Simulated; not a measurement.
# Co2RbO6Na7, PBE: a self-consistent calculation at fixed positions

Program: an electronic-structure code (development build), plane waves with its own PAW datasets. The cell is strained, with displaced atoms. It was generated, and needn't be a real material.

## Input

Lengths are in Å, energies in eV and positions fractional. Keys for the starting density, mixing and convergence are left out.

```yaml
crystal:
  lattice:
    - [-0.020007, 4.329414, 0.053111]
    - [5.376706, -2.189503, -0.030742]
    - [0.200807, -0.130974, -10.666222]
  atoms:
    - { symbol: Co, position: [0.586826, 0.17145, 0.759347] }
    - { symbol: Co, position: [0.422306, 0.832841, 0.244406] }
    - { symbol: Rb, position: [0.009792, 0.00736, 0.007787] }
    - { symbol: O, position: [0.674409, 0.347325, 0.608652] }
    - { symbol: O, position: [0.328709, 0.637245, 0.392649] }
    - { symbol: O, position: [0.329972, 0.633449, 0.108527] }
    - { symbol: O, position: [0.700307, 0.373763, 0.890337] }
    - { symbol: Na, position: [0.263504, 0.550476, 0.890049] }
    - { symbol: Na, position: [0.732285, 0.45117, 0.108689] }
    - { symbol: Na, position: [0.506385, 0.000285, 0.499302] }
    - { symbol: Na, position: [0.864236, 0.721924, 0.723376] }
    - { symbol: Na, position: [0.140123, 0.294729, 0.279287] }
    - { symbol: O, position: [0.430278, 0.846605, 0.730187] }
    - { symbol: O, position: [0.588159, 0.178021, 0.26128] }
    - { symbol: Na, position: [0.211737, 0.458215, 0.596193] }
    - { symbol: Na, position: [0.775094, 0.528415, 0.403384] }
kpoints:
  mp_grid: { grid: [5, 4, 2], shift: [0.0, 0.5, 0.0] }
magnetization:
  spin_polarized: false
scf:
  occupations: { method: fermi_dirac }
  lower_state_search: "off"
hamiltonian:
  pseudopotentials: { kind: paw }
  xc: pbe
basis:
  ecutwfc: 420
```

## Result

- Free energy: -27331.2947 eV per cell, -1708.2059 eV per atom (its zero depends on the PAW datasets)
- Energy extrapolated to zero smearing: -27331.0049 eV per cell
- Valence electrons: 142
- k-points at the start of the run: 20
- Spin: not polarised

Electrons near each atom are the smooth valence density's integral over a sphere (radii in Å: Co 1.39, Rb 1.40, O 0.95, Na 1.40). The spheres may overlap, only waves up to 11 Å⁻¹ are summed, and the values aren't ionic charges.

| Atom | Electrons |
|---|---|
| Co 1 | 17.62 |
| Co 2 | 17.27 |
| Rb 3 | 7.46 |
| O 4 | 5.64 |
| O 5 | 5.63 |
| O 6 | 5.60 |
| O 7 | 5.63 |
| Na 8 | 8.45 |
| Na 9 | 8.50 |
| Na 10 | 8.42 |
| Na 11 | 8.48 |
| Na 12 | 8.55 |
| O 13 | 5.65 |
| O 14 | 5.62 |
| Na 15 | 8.52 |
| Na 16 | 8.52 |

Long-wave Fourier components of the smooth valence density, as its integral over the cell times exp(-iG·r), in electrons:

| h k l | d, Å | Re | Im |
|---|---|---|---|
| 0 0 1 | 10.664 | -3.92 | -0.39 |
| 0 1 0 | 5.365 | -13.8 | -1.52 |
| 0 0 2 | 5.332 | -28.5 | -0.19 |
| 0 1 1 | 4.831 | 11.1 | 1.21 |
| 0 1 -1 | 4.756 | -11.5 | -0.73 |
| 1 -1 0 | 4.026 | -37.4 | 1.23 |
| 1 0 0 | 4.002 | -33.5 | 1.59 |
| 0 1 2 | 3.819 | -12.6 | -1.61 |
| 1 -1 -1 | 3.805 | -6.57 | 0.16 |
| 1 0 -1 | 3.766 | 21.9 | -1.17 |
| 0 1 -2 | 3.746 | -14.3 | 1.55 |
| 1 -1 1 | 3.730 | 23.2 | -1.85 |
| 1 0 1 | 3.728 | -6.05 | 1.11 |
| 0 0 3 | 3.555 | 0.83 | -0.80 |

This state isn't known to be the ground state.
